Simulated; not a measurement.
# ErCaF6, PBE +U: a self-consistent calculation at fixed positions

Program: an electronic-structure code (development build), plane waves with its own PAW datasets. The cell is a known structure type with other elements put in, at an estimated volume. It was generated, and needn't be a real material.

## Input

Lengths are in Å, energies in eV and positions fractional. Keys for the starting density, mixing and convergence are left out.

```yaml
crystal:
  lattice:
    - [2.80740587, 4.86256825, 0.0]
    - [-2.80740587, 4.86256825, 0.0]
    - [0.0, -3.24171183, 4.96417306]
  atoms:
    - { symbol: Er, position: [0.0, 0.0, 0.0] }
    - { symbol: Ca, position: [0.5, 0.5, 0.5] }
    - { symbol: F, position: [0.22, 0.63, 0.775] }
    - { symbol: F, position: [0.925, 0.22, 0.775] }
    - { symbol: F, position: [0.63, 0.925, 0.775] }
    - { symbol: F, position: [0.78, 0.37, 0.225] }
    - { symbol: F, position: [0.075, 0.78, 0.225] }
    - { symbol: F, position: [0.37, 0.075, 0.225] }
kpoints:
  mp_grid: { grid: [4, 4, 4], shift: [0.0, 0.0, 0.5] }
magnetization:
  spin_polarized: false
scf:
  occupations: { method: fermi_dirac }
hamiltonian:
  pseudopotentials: { kind: paw }
  xc: pbe
  hubbard:
    projectors: all-electron-ortho-atomic
    sites: [{ species: Er, l: f, u_eff: 5.61 }]
basis:
  ecutwfc: 420
```

## Result

- Free energy: -18759.1253 eV per cell, -2344.8907 eV per atom (its zero depends on the PAW datasets)
- Energy extrapolated to zero smearing: -18759.1213 eV per cell
- Valence electrons: 74
- k-points at the start of the run: 32 (the crystal's symmetry wasn't imposed)
- Spin: not polarised

Electrons near each atom are the smooth valence density's integral over a sphere (radii in Å: Er 1.40, Ca 1.40, F 0.96). The spheres may overlap, only waves up to 11 Å⁻¹ are summed, and the values aren't ionic charges.

| Atom | Electrons |
|---|---|
| Er 1 | 20.77 |
| Ca 2 | 8.31 |
| F 3 | 6.72 |
| F 4 | 6.71 |
| F 5 | 6.71 |
| F 6 | 6.72 |
| F 7 | 6.71 |
| F 8 | 6.71 |

Eigenvalues of the Hubbard occupation matrices (for one spin):

- Er 1 4f: 0.19 0.23 1.00 1.00 1.00 1.00 1.00

Long-wave Fourier components of the smooth valence density, as its integral over the cell times exp(-iG·r), in electrons:

| h k l | d, Å | Re | Im |
|---|---|---|---|
| 0 0 1 | 4.964 | 16.7 | 0.00 |
| 0 1 0 | 4.622 | 15.4 | 0.00 |
| 1 0 0 | 4.622 | 15.4 | 0.00 |
| 1 1 -1 | 4.622 | 15.5 | 0.00 |
| 0 1 -1 | 4.071 | 26.8 | 0.00 |
| 1 0 -1 | 4.071 | 26.7 | 0.00 |
| 1 1 0 | 4.071 | 26.8 | 0.00 |
| 0 1 1 | 2.956 | 18.2 | 0.00 |
| 1 0 1 | 2.956 | 18.3 | 0.00 |
| 1 1 -2 | 2.956 | 18.2 | 0.00 |
| 1 -1 0 | 2.807 | 4.21 | 0.00 |
| 1 2 -1 | 2.807 | 4.19 | 0.00 |
| 2 1 -1 | 2.807 | 4.19 | 0.00 |
| 0 1 -2 | 2.540 | 4.78 | 0.00 |

This state isn't known to be the ground state.
